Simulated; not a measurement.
# Br2O2Sc2, LDA: a self-consistent calculation at fixed positions

Program: an electronic-structure code (development build), plane waves with its own PAW datasets. The cell matches entry 2206575 of the Crystallography Open Database, at 1.050 times its volume per atom.

## Input

Lengths are in Å, energies in eV and positions fractional. Keys for the starting density, mixing and convergence are left out.

```yaml
crystal:
  lattice:
    - [3.608426, 0.0, 0.0]
    - [0.0, 4.018813, 0.0]
    - [0.0, 0.0, 8.841938]
  atoms:
    - { symbol: Br, position: [0.25, 0.25, 0.16758] }
    - { symbol: Br, position: [0.75, 0.75, 0.83242] }
    - { symbol: O, position: [0.75, 0.75, 0.4679] }
    - { symbol: O, position: [0.25, 0.25, 0.5321] }
    - { symbol: Sc, position: [0.75, 0.25, 0.39341] }
    - { symbol: Sc, position: [0.25, 0.75, 0.60659] }
kpoints:
  mp_grid: { grid: [5, 5, 2], shift: [0.5, 0.0, 0.0] }
magnetization:
  spin_polarized: false
scf:
  occupations: { method: fermi_dirac }
  lower_state_search: "off"
hamiltonian:
  pseudopotentials: { kind: paw }
  xc: lda
basis:
  ecutwfc: 420
```

## Result

- Free energy: -10688.0669 eV per cell, -1781.3445 eV per atom (its zero depends on the PAW datasets)
- Energy extrapolated to zero smearing: -10688.0669 eV per cell
- Valence electrons: 48
- k-points at the start of the run: 18
- Spin: not polarised

Electrons near each atom are the smooth valence density's integral over a sphere (radii in Å: Br 1.40, O 0.95, Sc 1.40). The spheres may overlap, only waves up to 11 Å⁻¹ are summed, and the values aren't ionic charges.

| Atom | Electrons |
|---|---|
| Br 1 | 6.07 |
| Br 2 | 6.07 |
| O 3 | 5.69 |
| O 4 | 5.69 |
| Sc 5 | 9.76 |
| Sc 6 | 9.76 |

Long-wave Fourier components of the smooth valence density, as the integral over the cell of the density times exp(-iG·r), in electrons:

| h k l | d, Å | Re | Im |
|---|---|---|---|
| 0 0 1 | 8.842 | -20.9 | 0.00 |
| 0 0 2 | 4.421 | 8.69 | 0.00 |
| 0 1 1 | 3.659 | -13.7 | 0.00 |
| 0 1 -1 | 3.659 | 13.7 | 0.00 |
| 1 0 1 | 3.341 | 4.30 | 0.00 |
| 1 0 -1 | 3.341 | -4.30 | 0.00 |
| 0 1 2 | 2.974 | 3.89 | 0.00 |
| 0 1 -2 | 2.974 | -3.89 | 0.00 |
| 0 0 3 | 2.947 | -7.72 | 0.00 |
| 1 0 2 | 2.796 | -19.1 | 0.00 |
| 1 0 -2 | 2.796 | 19.1 | 0.00 |
| 1 1 0 | 2.685 | -1.49 | 0.00 |
| 1 -1 0 | 2.685 | 1.49 | 0.00 |
| 1 1 1 | 2.569 | -2.62 | 0.00 |

This state isn't known to be the ground state.
